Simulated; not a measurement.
# CaKC2O6, r2SCAN: a self-consistent calculation at fixed positions

Program: an electronic-structure code (development build), plane waves with its own PAW datasets. The cell is a crystal's, with a point defect. It was generated, and needn't be a real material.

## Input

Lengths are in Å, energies in eV and positions fractional. Keys for the starting density, mixing and convergence are left out.

```yaml
crystal:
  lattice:
    - [2.708945, 4.657548, -0.000607]
    - [-2.843803, 4.735409, 0.039798]
    - [-0.000408, -3.105583, 6.014078]
  atoms:
    - { symbol: Ca, position: [0.004466, 0.005561, 0.008025] }
    - { symbol: K, position: [0.223225, 0.211098, 0.640499] }
    - { symbol: C, position: [0.587822, 0.594225, 0.765757] }
    - { symbol: C, position: [0.410903, 0.413762, 0.238553] }
    - { symbol: O, position: [0.72081, 0.316862, 0.755763] }
    - { symbol: O, position: [0.723151, 0.722791, 0.757123] }
    - { symbol: O, position: [0.306593, 0.725637, 0.756568] }
    - { symbol: O, position: [0.284691, 0.686891, 0.243244] }
    - { symbol: O, position: [0.68613, 0.277778, 0.246169] }
    - { symbol: O, position: [0.274178, 0.27648, 0.238726] }
kpoints:
  mp_grid: { grid: [4, 4, 3], shift: [0.0, 0.0, 0.5] }
magnetization:
  spin_polarized: false
scf:
  occupations: { method: gaussian, width: 0.0574 }
  lower_state_search: "off"
hamiltonian:
  pseudopotentials: { kind: paw }
  xc: r2scan
basis:
  ecutwfc: 500
```

## Result

- Free energy: -7282.1625 eV per cell, -728.2162 eV per atom (its zero depends on the PAW datasets)
- Energy extrapolated to zero smearing: -7282.1575 eV per cell
- Valence electrons: 63
- k-points at the start of the run: 26
- Spin: not polarised

Electrons near each atom are the smooth valence density's integral over a sphere (radii in Å: Ca 1.40, K 1.40, C 1.06, O 0.95). The spheres may overlap, only waves up to 11 Å⁻¹ are summed, and the values aren't ionic charges.

| Atom | Electrons |
|---|---|
| Ca 1 | 8.44 |
| K 2 | 7.83 |
| C 3 | 5.76 |
| C 4 | 5.80 |
| O 5 | 5.88 |
| O 6 | 5.96 |
| O 7 | 5.90 |
| O 8 | 5.86 |
| O 9 | 5.90 |
| O 10 | 5.91 |

Long-wave Fourier components of the smooth valence density, as its integral over the cell times exp(-iG·r), in electrons:

| h k l | d, Å | Re | Im |
|---|---|---|---|
| 0 0 1 | 6.027 | 5.36 | 5.38 |
| 0 1 0 | 4.694 | -3.60 | -6.56 |
| 1 0 0 | 4.558 | -4.08 | -6.80 |
| 1 1 -1 | 4.535 | -3.41 | 6.28 |
| 0 1 -1 | 4.236 | 14.4 | 2.86 |
| 1 0 -1 | 4.199 | 14.3 | 2.81 |
| 1 1 0 | 4.180 | 13.9 | -3.34 |
| 0 1 1 | 3.331 | -3.63 | 3.96 |
| 1 0 1 | 3.251 | -3.05 | 3.67 |
| 1 1 -2 | 3.243 | -3.51 | -4.29 |
| 0 0 2 | 3.013 | -26.2 | -5.60 |
| 1 0 -2 | 2.882 | 21.0 | 2.23 |
| 1 1 1 | 2.876 | 19.9 | -2.92 |
| 0 1 -2 | 2.873 | 20.6 | 2.33 |

This state isn't known to be the ground state.
